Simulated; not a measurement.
# I2B2N2H10, PBE: a self-consistent calculation at fixed positions

Program: an electronic-structure code (development build), plane waves with its own PAW datasets. The cell is a known structure type with other elements put in, then strained and with its atoms displaced. It was generated, and needn't be a real material.

## Input

Lengths are in Å, energies in eV and positions fractional. Keys for the starting density, mixing and convergence are left out.

```yaml
crystal:
  lattice:
    - [3.598115, 3.159437, -0.089492]
    - [3.586758, -3.146585, -0.029381]
    - [0.147044, 0.084147, -8.817171]
  atoms:
    - { symbol: I, position: [0.64377, 0.335894, 0.150183] }
    - { symbol: I, position: [0.35037, 0.650179, 0.658335] }
    - { symbol: B, position: [0.859708, 0.119808, 0.977417] }
    - { symbol: B, position: [0.131597, 0.845294, 0.473429] }
    - { symbol: "N", position: [0.121155, 0.895886, 0.049344] }
    - { symbol: "N", position: [0.897192, 0.117806, 0.536556] }
    - { symbol: H, position: [0.986838, 0.302327, 0.908534] }
    - { symbol: H, position: [0.031404, 0.696538, 0.409139] }
    - { symbol: H, position: [0.68303, 0.019284, 0.918967] }
    - { symbol: H, position: [0.320355, 0.954586, 0.409384] }
    - { symbol: H, position: [0.195248, 0.787797, 0.952486] }
    - { symbol: H, position: [0.799924, 0.204322, 0.448939] }
    - { symbol: H, position: [0.016287, 0.729188, 0.107961] }
    - { symbol: H, position: [0.987596, 0.258636, 0.612084] }
    - { symbol: H, position: [0.274999, 0.998992, 0.111709] }
    - { symbol: H, position: [0.743774, 0.992038, 0.619475] }
kpoints:
  mp_grid: { grid: [4, 4, 2], shift: [0.5, 0.5, 0.5] }
magnetization:
  spin_polarized: false
scf:
  occupations: { method: fermi_dirac }
  lower_state_search: "off"
hamiltonian:
  pseudopotentials: { kind: paw }
  xc: pbe
basis:
  ecutwfc: 420
```

## Result

- Free energy: -16267.3979 eV per cell, -1016.7124 eV per atom (its zero depends on the PAW datasets)
- Energy extrapolated to zero smearing: -16267.3979 eV per cell
- Valence electrons: 60
- k-points at the start of the run: 16
- Spin: not polarised

Electrons near each atom are the smooth valence density's integral over a sphere (radii in Å: I 1.40, B 1.15, N 1.02, H 0.66). The spheres may overlap, only waves up to 11 Å⁻¹ are summed, and the values aren't ionic charges.

| Atom | Electrons |
|---|---|
| I 1 | 15.30 |
| I 2 | 15.23 |
| B 3 | 3.56 |
| B 4 | 3.58 |
| N 5 | 5.38 |
| N 6 | 5.35 |
| H 7 | 0.75 |
| H 8 | 0.89 |
| H 9 | 0.82 |
| H 10 | 0.79 |
| H 11 | 0.93 |
| H 12 | 1.03 |
| H 13 | 0.80 |
| H 14 | 0.82 |
| H 15 | 0.79 |
| H 16 | 0.66 |

Long-wave Fourier components of the smooth valence density, as its integral over the cell times exp(-iG·r), in electrons:

| h k l | d, Å | Re | Im |
|---|---|---|---|
| 0 0 1 | 8.812 | 0.64 | 0.01 |
| 1 0 0 | 4.746 | -4.16 | -0.71 |
| 0 1 0 | 4.731 | -2.61 | -0.44 |
| 0 0 2 | 4.406 | 4.79 | -26.2 |
| 1 0 1 | 4.243 | 12.4 | 8.60 |
| 0 1 1 | 4.181 | -13.4 | -10.5 |
| 0 1 -1 | 4.155 | 14.7 | -8.01 |
| 1 0 -1 | 4.117 | -14.1 | 8.43 |
| 1 1 0 | 3.591 | 34.6 | 1.17 |
| 1 1 1 | 3.365 | 1.31 | 0.92 |
| 1 0 2 | 3.289 | 12.0 | 11.2 |
| 1 1 -1 | 3.288 | -0.96 | 0.89 |
| 0 1 2 | 3.237 | 10.8 | 8.15 |
| 0 1 -2 | 3.212 | 12.4 | -9.63 |

This state isn't known to be the ground state.
